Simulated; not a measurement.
# LaPt3B, a composed functional: a self-consistent calculation at fixed positions

Program: an electronic-structure code (development build), plane waves with its own PAW datasets. The cell is a known structure type with other elements put in, then strained and with its atoms displaced. It was generated, and needn't be a real material.

## Input

Lengths are in Å, energies in eV and positions fractional. Keys for the starting density, mixing and convergence are left out.

```yaml
crystal:
  lattice:
    - [4.404275, 0.141062, 0.018345]
    - [0.141062, 4.440095, 0.005524]
    - [0.018345, 0.005524, 4.082824]
  atoms:
    - { symbol: La, position: [0.010996, 0.993995, 0.989277] }
    - { symbol: Pt, position: [0.991847, 0.492202, 0.504785] }
    - { symbol: Pt, position: [0.51366, 0.00807, 0.506096] }
    - { symbol: Pt, position: [0.490614, 0.479115, 0.980895] }
    - { symbol: B, position: [0.504158, 0.47036, 0.507758] }
kpoints:
  mp_grid: { grid: [3, 3, 3], shift: [0, 0, 0] }
magnetization:
  spin_polarized: false
scf:
  occupations: { method: fermi_dirac }
hamiltonian:
  pseudopotentials: { kind: paw }
  xc:
    exchange: pbe
    correlation: pbe
    exx: { coeff: 0.361, omega: 0.152 }
basis:
  ecutwfc: 420
```

## Result

The hybrid ran on the mesh above. Its free energy and density were then corrected to a 4×4×5 mesh, by adding the change that a PBE run showed between the two meshes.

- Free energy: -43994.7167 eV per cell, -8798.9433 eV per atom (its zero depends on the PAW datasets)
- Valence electrons: 68
- k-points at the start of the run: 14
- Spin: not polarised

Electrons near each atom are the smooth valence density's integral over a sphere (radii in Å: La 1.40, Pt 1.40, B 1.15). The spheres may overlap, only waves up to 11 Å⁻¹ are summed, and the values aren't ionic charges.

| Atom | Electrons |
|---|---|
| La 1 | 8.27 |
| Pt 2 | 17.24 |
| Pt 3 | 17.27 |
| Pt 4 | 17.40 |
| B 5 | 3.46 |

Long-wave Fourier components of the smooth valence density, as the integral over the cell of the density times exp(-iG·r), in electrons:

| h k l | d, Å | Re | Im |
|---|---|---|---|
| 0 1 0 | 4.433 | -9.47 | -3.41 |
| 1 0 0 | 4.397 | -9.56 | 0.71 |
| 0 0 1 | 4.083 | -9.53 | 3.09 |
| 1 1 0 | 3.227 | -5.81 | 2.74 |
| 1 -1 0 | 3.027 | -5.81 | -1.16 |
| 0 1 1 | 3.006 | -5.30 | -0.93 |
| 1 0 1 | 3.005 | -5.56 | -3.67 |
| 0 1 -1 | 3.000 | -5.73 | 1.11 |
| 1 0 -1 | 2.979 | -5.64 | -1.23 |
| 1 1 1 | 2.541 | 28.6 | 1.82 |
| 1 1 -1 | 2.522 | 28.8 | 0.39 |
| 1 -1 1 | 2.437 | 27.6 | -0.26 |
| 1 -1 -1 | 2.427 | 27.3 | -1.61 |
| 0 2 0 | 2.217 | 24.9 | 2.31 |

This state isn't known to be the ground state.
